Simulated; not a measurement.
# SrZrF3, a composed functional: a self-consistent calculation at fixed positions

Program: an electronic-structure code (development build), plane waves with its own PAW datasets. The cell is a known structure type with other elements put in, at an estimated volume. It was generated, and needn't be a real material.

## Input

Lengths are in Å, energies in eV and positions fractional. Keys for the starting density, mixing and convergence are left out.

```yaml
crystal:
  lattice:
    - [4.269493, 0.0, 0.0]
    - [0.0, 4.269493, 0.0]
    - [0.0, 0.0, 4.269493]
  atoms:
    - { symbol: Sr, position: [0.0, 0.0, 0.0] }
    - { symbol: Zr, position: [0.5, 0.5, 0.5] }
    - { symbol: F, position: [0.5, 0.5, 0.0] }
    - { symbol: F, position: [0.0, 0.5, 0.5] }
    - { symbol: F, position: [0.5, 0.0, 0.5] }
kpoints:
  mp_grid: { grid: [4, 4, 4], shift: [0.5, 0.5, 0.5] }
magnetization:
  spin_polarized: false
scf:
  occupations: { method: fermi_dirac }
  lower_state_search: "off"
hamiltonian:
  pseudopotentials: { kind: paw }
  xc:
    exchange: { pbe: { weight: 1.0, kappa: 1.293, mu: 0.2768 } }
    correlation: pbesol
basis:
  ecutwfc: 420
```

## Result

- Free energy: -10280.8465 eV per cell, -2056.1693 eV per atom (its zero depends on the PAW datasets)
- Energy extrapolated to zero smearing: -10280.7534 eV per cell
- Valence electrons: 43
- k-points at the start of the run: 4
- Spin: not polarised

Electrons near each atom are the smooth valence density's integral over a sphere (radii in Å: Sr 1.40, Zr 1.40, F 0.96). The spheres may overlap, only waves up to 11 Å⁻¹ are summed, and the values aren't ionic charges.

| Atom | Electrons |
|---|---|
| Sr 1 | 8.05 |
| Zr 2 | 10.48 |
| F 3 | 6.77 |
| F 4 | 6.77 |
| F 5 | 6.77 |

Long-wave Fourier components of the smooth valence density, as its integral over the cell times exp(-iG·r), in electrons:

| h k l | d, Å | Re | Im |
|---|---|---|---|
| 0 0 1 | 4.269 | -7.98 | 0.00 |
| 0 1 0 | 4.269 | -7.98 | 0.00 |
| 1 0 0 | 4.269 | -7.98 | 0.00 |
| 0 1 1 | 3.019 | 5.24 | 0.00 |
| 0 1 -1 | 3.019 | 5.24 | 0.00 |
| 1 0 1 | 3.019 | 5.24 | 0.00 |
| 1 0 -1 | 3.019 | 5.24 | 0.00 |
| 1 1 0 | 3.019 | 5.24 | 0.00 |
| 1 -1 0 | 3.019 | 5.24 | 0.00 |
| 1 1 1 | 2.465 | 13.4 | 0.00 |
| 1 1 -1 | 2.465 | 13.4 | 0.00 |
| 1 -1 1 | 2.465 | 13.4 | 0.00 |
| 1 -1 -1 | 2.465 | 13.4 | 0.00 |
| 0 0 2 | 2.135 | 19.1 | 0.00 |

This state isn't known to be the ground state.
